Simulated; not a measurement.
# Cd2Ti2O6, r2SCAN: a self-consistent calculation at fixed positions

Program: an electronic-structure code (development build), plane waves with its own PAW datasets. The cell matches entry 1010902 of the Crystallography Open Database, at 0.999 times its volume per atom.

## Input

Lengths are in Å, energies in eV and positions fractional. Keys for the starting density, mixing and convergence are left out.

```yaml
crystal:
  lattice:
    - [3.74847115, 0.0, 0.0]
    - [0.0, 7.49694231, 0.0]
    - [0.0, 0.0, 3.74847115]
  atoms:
    - { symbol: Cd, position: [0.0, 0.0, 0.0] }
    - { symbol: Cd, position: [0.0, 0.5, 0.0] }
    - { symbol: Ti, position: [0.5, 0.25, 0.5] }
    - { symbol: Ti, position: [0.5, 0.75, 0.5] }
    - { symbol: O, position: [0.0, 0.0, 0.5] }
    - { symbol: O, position: [0.0, 0.5, 0.5] }
    - { symbol: O, position: [0.5, 0.0, 0.0] }
    - { symbol: O, position: [0.5, 0.5, 0.0] }
    - { symbol: O, position: [0.0, 0.25, 0.0] }
    - { symbol: O, position: [0.0, 0.75, 0.0] }
kpoints:
  mp_grid: { grid: [5, 3, 5], shift: [0.0, 0.5, 0.0] }
magnetization:
  spin_polarized: true
scf:
  occupations: { method: fermi_dirac }
hamiltonian:
  pseudopotentials: { kind: paw }
  xc: r2scan
basis:
  ecutwfc: 500
```

## Result

- Free energy: -24942.8829 eV per cell, -2494.2883 eV per atom (its zero depends on the PAW datasets)
- Energy extrapolated to zero smearing: -24942.7854 eV per cell
- Valence electrons: 100
- k-points at the start of the run: 12
- Spin: collinear
- Total spin moment of the cell: about 3.0 μB

Electrons near each atom are the smooth valence density's integral over a sphere (radii in Å: Cd 1.40, Ti 1.40, O 0.95). The spheres may overlap, only waves up to 11 Å⁻¹ are summed, and the values aren't ionic charges. The spin moments are the program's own, from other spheres that don't overlap.

| Atom | Electrons | Spin moment, μB |
|---|---|---|
| Cd 1 | 20.89 | 0.00 |
| Cd 2 | 20.89 | 0.00 |
| Ti 3 | 10.26 | 1.36 |
| Ti 4 | 10.26 | 1.36 |
| O 5 | 5.84 | -0.02 |
| O 6 | 5.84 | -0.02 |
| O 7 | 5.84 | -0.02 |
| O 8 | 5.84 | -0.02 |
| O 9 | 5.83 | -0.02 |
| O 10 | 5.83 | -0.02 |

Long-wave Fourier components of the smooth valence density, as the integral over the cell of the density times exp(-iG·r), in electrons:

| h k l | d, Å | Re | Im |
|---|---|---|---|
| 0 2 0 | 3.748 | 23.7 | 0.00 |
| 0 0 1 | 3.748 | 23.7 | 0.00 |
| 1 0 0 | 3.748 | 23.7 | 0.00 |
| 0 2 1 | 2.651 | 29.2 | 0.00 |
| 0 2 -1 | 2.651 | 29.2 | 0.00 |
| 1 2 0 | 2.651 | 29.2 | 0.00 |
| 1 -2 0 | 2.651 | 29.2 | 0.00 |
| 1 0 1 | 2.651 | 29.1 | 0.00 |
| 1 0 -1 | 2.651 | 29.1 | 0.00 |
| 1 2 1 | 2.164 | -10.6 | 0.00 |
| 1 2 -1 | 2.164 | -10.6 | 0.00 |
| 1 -2 1 | 2.164 | -10.6 | 0.00 |
| 1 -2 -1 | 2.164 | -10.6 | 0.00 |
| 0 4 0 | 1.874 | 42.9 | 0.00 |

This state isn't known to be the ground state.
